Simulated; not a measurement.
# Te4Cd4Br4, a composed functional: a self-consistent calculation at fixed positions

Program: an electronic-structure code (development build), plane waves with its own PAW datasets. The cell is a known structure type with other elements put in, at an estimated volume. It was generated, and needn't be a real material.

## Input

Lengths are in Å, energies in eV and positions fractional. Keys for the starting density, mixing and convergence are left out.

```yaml
crystal:
  lattice:
    - [7.369717, 0.0, 0.0]
    - [0.0, 7.597326, 0.0]
    - [3.492775, 0.0, 7.412752]
  atoms:
    - { symbol: Te, position: [0.7758, 0.1308, 0.4414] }
    - { symbol: Te, position: [0.7242, 0.6308, 0.0586] }
    - { symbol: Te, position: [0.2242, 0.8692, 0.5586] }
    - { symbol: Te, position: [0.2758, 0.3692, 0.9414] }
    - { symbol: Cd, position: [0.8575, 0.3006, 0.1181] }
    - { symbol: Cd, position: [0.6425, 0.8006, 0.3819] }
    - { symbol: Cd, position: [0.1425, 0.6994, 0.8819] }
    - { symbol: Cd, position: [0.3575, 0.1994, 0.6181] }
    - { symbol: Br, position: [0.767, 0.1026, 0.9163] }
    - { symbol: Br, position: [0.733, 0.6026, 0.5837] }
    - { symbol: Br, position: [0.233, 0.8974, 0.0837] }
    - { symbol: Br, position: [0.267, 0.3974, 0.4163] }
kpoints:
  mp_grid: { grid: [3, 3, 3], shift: [0.0, 0.0, 0.0] }
magnetization:
  spin_polarized: false
scf:
  occupations: { method: cold, width: 0.0101 }
  lower_state_search: "off"
hamiltonian:
  pseudopotentials: { kind: paw }
  xc: { exchange: r2scan, correlation: pbesol }
basis:
  ecutwfc: 500
```

## Result

- Free energy: -72325.0372 eV per cell, -6027.0864 eV per atom (its zero depends on the PAW datasets)
- Energy extrapolated to zero smearing: -72325.0371 eV per cell
- Valence electrons: 172
- k-points at the start of the run: 10
- Spin: not polarised

Electrons near each atom are the smooth valence density's integral over a sphere (radii in Å: Te 1.40, Cd 1.40, Br 1.40). The spheres may overlap, only waves up to 11 Å⁻¹ are summed, and the values aren't ionic charges.

| Atom | Electrons |
|---|---|
| Te 1 | 14.03 |
| Te 2 | 14.03 |
| Te 3 | 14.03 |
| Te 4 | 14.03 |
| Cd 5 | 18.73 |
| Cd 6 | 18.73 |
| Cd 7 | 18.73 |
| Cd 8 | 18.73 |
| Br 9 | 6.07 |
| Br 10 | 6.07 |
| Br 11 | 6.07 |
| Br 12 | 6.07 |

Long-wave Fourier components of the smooth valence density, as its integral over the cell times exp(-iG·r), in electrons:

| h k l | d, Å | Re | Im |
|---|---|---|---|
| 1 0 1 | 6.530 | 73.2 | 0.00 |
| 0 1 1 | 5.306 | -34.4 | 0.00 |
| 0 1 -1 | 5.306 | -34.4 | 0.00 |
| 1 1 0 | 5.011 | -5.86 | 0.00 |
| 1 -1 0 | 5.011 | -5.86 | 0.00 |
| 1 1 1 | 4.952 | -15.5 | 0.00 |
| 1 -1 1 | 4.952 | 15.5 | 0.00 |
| 1 0 -1 | 4.154 | -17.5 | 0.00 |
| 0 2 0 | 3.799 | -47.9 | 0.00 |
| 0 0 2 | 3.706 | 45.6 | 0.00 |
| 1 1 -1 | 3.645 | 36.9 | 0.00 |
| 1 -1 -1 | 3.645 | -36.9 | 0.00 |
| 1 1 2 | 3.578 | -41.2 | 0.00 |
| 1 -1 2 | 3.578 | -41.2 | 0.00 |

This state isn't known to be the ground state.
